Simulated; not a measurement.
# SnVFe2, r2SCAN: a self-consistent calculation at fixed positions

Program: an electronic-structure code (development build), plane waves with its own PAW datasets. The cell matches entry 1523356 of the Crystallography Open Database, at 1.017 times its volume per atom.

## Input

Lengths are in Å, energies in eV and positions fractional. Keys for the starting density, mixing and convergence are left out.

```yaml
crystal:
  lattice:
    - [0.0, 2.9963, 2.9963]
    - [2.9963, 0.0, 2.9963]
    - [2.9963, 2.9963, 0.0]
  atoms:
    - { symbol: Sn, position: [0.0, 0.0, 0.0] }
    - { symbol: V, position: [0.5, 0.5, 0.5] }
    - { symbol: Fe, position: [0.25, 0.25, 0.25] }
    - { symbol: Fe, position: [0.75, 0.75, 0.75] }
kpoints:
  mp_grid: { grid: [5, 5, 5], shift: [0.0, 0.0, 0.0] }
magnetization:
  spin_polarized: false
scf:
  occupations: { method: fermi_dirac }
  lower_state_search: "off"
hamiltonian:
  pseudopotentials: { kind: paw }
  xc: r2scan
basis:
  ecutwfc: 500
```

## Result

- Free energy: -17926.4623 eV per cell, -4481.6156 eV per atom (its zero depends on the PAW datasets)
- Energy extrapolated to zero smearing: -17926.3575 eV per cell
- Valence electrons: 59
- k-points at the start of the run: 10
- Spin: not polarised

Electrons near each atom are the smooth valence density's integral over a sphere (radii in Å: Sn 1.40, V 1.40, Fe 1.40). The spheres may overlap, only waves up to 11 Å⁻¹ are summed, and the values aren't ionic charges.

| Atom | Electrons |
|---|---|
| Sn 1 | 12.72 |
| V 2 | 12.32 |
| Fe 3 | 16.03 |
| Fe 4 | 16.03 |

Long-wave Fourier components of the smooth valence density, as the integral over the cell of the density times exp(-iG·r), in electrons:

| h k l | d, Å | Re | Im |
|---|---|---|---|
| 0 1 1 | 2.996 | -6.54 | 0.00 |
| 1 0 1 | 2.996 | -6.54 | 0.00 |
| 1 1 0 | 2.996 | -6.54 | 0.00 |
| 0 1 -1 | 2.119 | 29.3 | 0.00 |
| 1 0 -1 | 2.119 | 29.3 | 0.00 |
| 1 1 2 | 2.119 | 29.3 | 0.00 |
| 1 2 1 | 2.119 | 29.3 | 0.00 |
| 1 -1 0 | 2.119 | 29.3 | 0.00 |
| 2 1 1 | 2.119 | 29.3 | 0.00 |
| 0 1 2 | 1.807 | -0.42 | 0.00 |
| 0 2 1 | 1.807 | -0.42 | 0.00 |
| 1 0 2 | 1.807 | -0.42 | 0.00 |
| 1 1 -1 | 1.807 | -0.42 | 0.00 |
| 1 2 0 | 1.807 | -0.42 | 0.00 |

This state isn't known to be the ground state. Spin polarisation was switched off, and a magnetic state may lie much lower.
